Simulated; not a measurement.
# S2Cu4, PBEsol: a self-consistent calculation at fixed positions

Program: an electronic-structure code (development build), plane waves with its own PAW datasets. The cell is a known structure type with other elements put in, at an estimated volume. It was generated, and needn't be a real material.

## Input

Lengths are in Å, energies in eV and positions fractional. Keys for the starting density, mixing and convergence are left out.

```yaml
crystal:
  lattice:
    - [-2.96600854, 2.96600854, 2.46673838]
    - [2.96600854, -2.96600854, 2.46673838]
    - [2.96600854, 2.96600854, -2.46673838]
  atoms:
    - { symbol: S, position: [0.25, 0.25, 0.0] }
    - { symbol: S, position: [0.75, 0.75, 0.0] }
    - { symbol: Cu, position: [0.6661, 0.1661, 0.8322], spin: 1, spin_axis: [-0.49983, 0.75324, -0.42755] }
    - { symbol: Cu, position: [0.1661, 0.3339, 0.5], spin: 1, spin_axis: [-0.17353, -0.5414, -0.82266] }
    - { symbol: Cu, position: [0.3339, 0.8339, 0.1678], spin: 1, spin_axis: [-0.69266, 0.42081, 0.58578] }
    - { symbol: Cu, position: [0.8339, 0.6661, 0.5], spin: 1, spin_axis: [-0.55486, 0.10235, -0.82562] }
kpoints:
  mp_grid: { grid: [5, 5, 4], shift: [0.0, 0.0, 0.0] }
magnetization:
  noncollinear: true
  spin_orbit: false
scf:
  occupations: { method: fermi_dirac }
hamiltonian:
  pseudopotentials: { kind: paw }
  xc: pbesol
basis:
  ecutwfc: 420
```

## Result

- Free energy: -28122.4606 eV per cell, -4687.0768 eV per atom (its zero depends on the PAW datasets)
- Energy extrapolated to zero smearing: -28122.4292 eV per cell
- Valence electrons: 88
- k-points at the start of the run: 100
- Spin: spinor wavefunctions, with every site's spin moment under 0.01 μB

Electrons near each atom are the smooth valence density's integral over a sphere (radii in Å: S 1.32, Cu 1.40). The spheres may overlap, only waves up to 11 Å⁻¹ are summed, and the values aren't ionic charges.

| Atom | Electrons |
|---|---|
| S 1 | 5.54 |
| S 2 | 5.54 |
| Cu 3 | 18.39 |
| Cu 4 | 18.39 |
| Cu 5 | 18.39 |
| Cu 6 | 18.39 |

Long-wave Fourier components of the smooth valence density, as its integral over the cell times exp(-iG·r), in electrons:

| h k l | d, Å | Re | Im |
|---|---|---|---|
| 0 0 1 | 4.195 | -8.90 | 0.00 |
| 1 -1 0 | 4.195 | -8.90 | 0.00 |
| 1 -1 1 | 2.966 | -23.5 | 0.00 |
| 1 -1 -1 | 2.966 | -23.5 | 0.00 |
| 1 1 -1 | 2.467 | 49.1 | 0.00 |
| 0 1 1 | 2.337 | 38.2 | 0.00 |
| 0 1 -2 | 2.337 | -38.2 | 0.00 |
| 1 0 1 | 2.337 | -38.2 | 0.00 |
| 1 0 -2 | 2.337 | 38.2 | 0.00 |
| 1 -2 0 | 2.337 | -38.2 | 0.00 |
| 1 -2 1 | 2.337 | 38.2 | 0.00 |
| 2 -1 0 | 2.337 | 38.2 | 0.00 |
| 2 -1 -1 | 2.337 | -38.2 | 0.00 |
| 0 2 -1 | 2.126 | -14.2 | 0.00 |

This state isn't known to be the ground state.
